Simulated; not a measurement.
# BPrNi2Fe, r2SCAN: a self-consistent calculation at fixed positions

Program: an electronic-structure code (development build), plane waves with its own PAW datasets. The cell is a crystal's, with a point defect. It was generated, and needn't be a real material.

## Input

Lengths are in Å, energies in eV and positions fractional. Keys for the starting density, mixing and convergence are left out.

```yaml
crystal:
  lattice:
    - [3.93735, -0.018786, -0.001019]
    - [-0.018786, 3.86012, -0.016465]
    - [-0.001019, -0.016465, 3.948126]
  atoms:
    - { symbol: B, position: [0.464304, 0.463264, 0.481857] }
    - { symbol: Pr, position: [0.997071, 0.982136, 0.969016] }
    - { symbol: Ni, position: [0.026263, 0.54204, 0.509199] }
    - { symbol: Fe, position: [0.540491, 0.0404, 0.481178] }
    - { symbol: Ni, position: [0.532794, 0.537132, 0.037736] }
kpoints:
  mp_grid: { grid: [5, 5, 5], shift: [0.5, 0.0, 0.5] }
magnetization:
  spin_polarized: false
scf:
  occupations: { method: fermi_dirac, width: 0.0637 }
  lower_state_search: standard
hamiltonian:
  pseudopotentials: { kind: paw }
  xc: r2scan
basis:
  ecutwfc: 500
```

## Result

- Free energy: -23279.5054 eV per cell, -4655.9011 eV per atom (its zero depends on the PAW datasets)
- Energy extrapolated to zero smearing: -23279.4369 eV per cell
- Valence electrons: 68
- k-points at the start of the run: 63
- Spin: not polarised

Electrons near each atom are the smooth valence density's integral over a sphere (radii in Å: B 1.15, Pr 1.40, Ni 1.38, Fe 1.40). The spheres may overlap, only waves up to 11 Å⁻¹ are summed, and the values aren't ionic charges.

| Atom | Electrons |
|---|---|
| B 1 | 4.12 |
| Pr 2 | 10.79 |
| Ni 3 | 18.31 |
| Fe 4 | 16.51 |
| Ni 5 | 18.26 |

Long-wave Fourier components of the smooth valence density, as its integral over the cell times exp(-iG·r), in electrons:

| h k l | d, Å | Re | Im |
|---|---|---|---|
| 0 0 1 | 3.948 | -7.77 | -2.98 |
| 1 0 0 | 3.937 | -6.74 | 3.61 |
| 0 1 0 | 3.860 | -11.0 | 4.56 |
| 1 0 -1 | 2.789 | -9.87 | -3.73 |
| 1 0 1 | 2.787 | -7.79 | 8.66 |
| 0 1 -1 | 2.772 | -4.34 | 1.05 |
| 1 -1 0 | 2.770 | -4.77 | -1.44 |
| 0 1 1 | 2.748 | -4.27 | 5.28 |
| 1 1 0 | 2.743 | -3.67 | 6.51 |
| 1 -1 1 | 2.273 | 34.7 | -0.58 |
| 1 -1 -1 | 2.261 | 34.2 | 2.95 |
| 1 1 -1 | 2.260 | 32.1 | -12.6 |
| 1 1 1 | 2.246 | 30.1 | -15.6 |
| 0 0 2 | 1.974 | 30.0 | -3.04 |

This state isn't known to be the ground state.
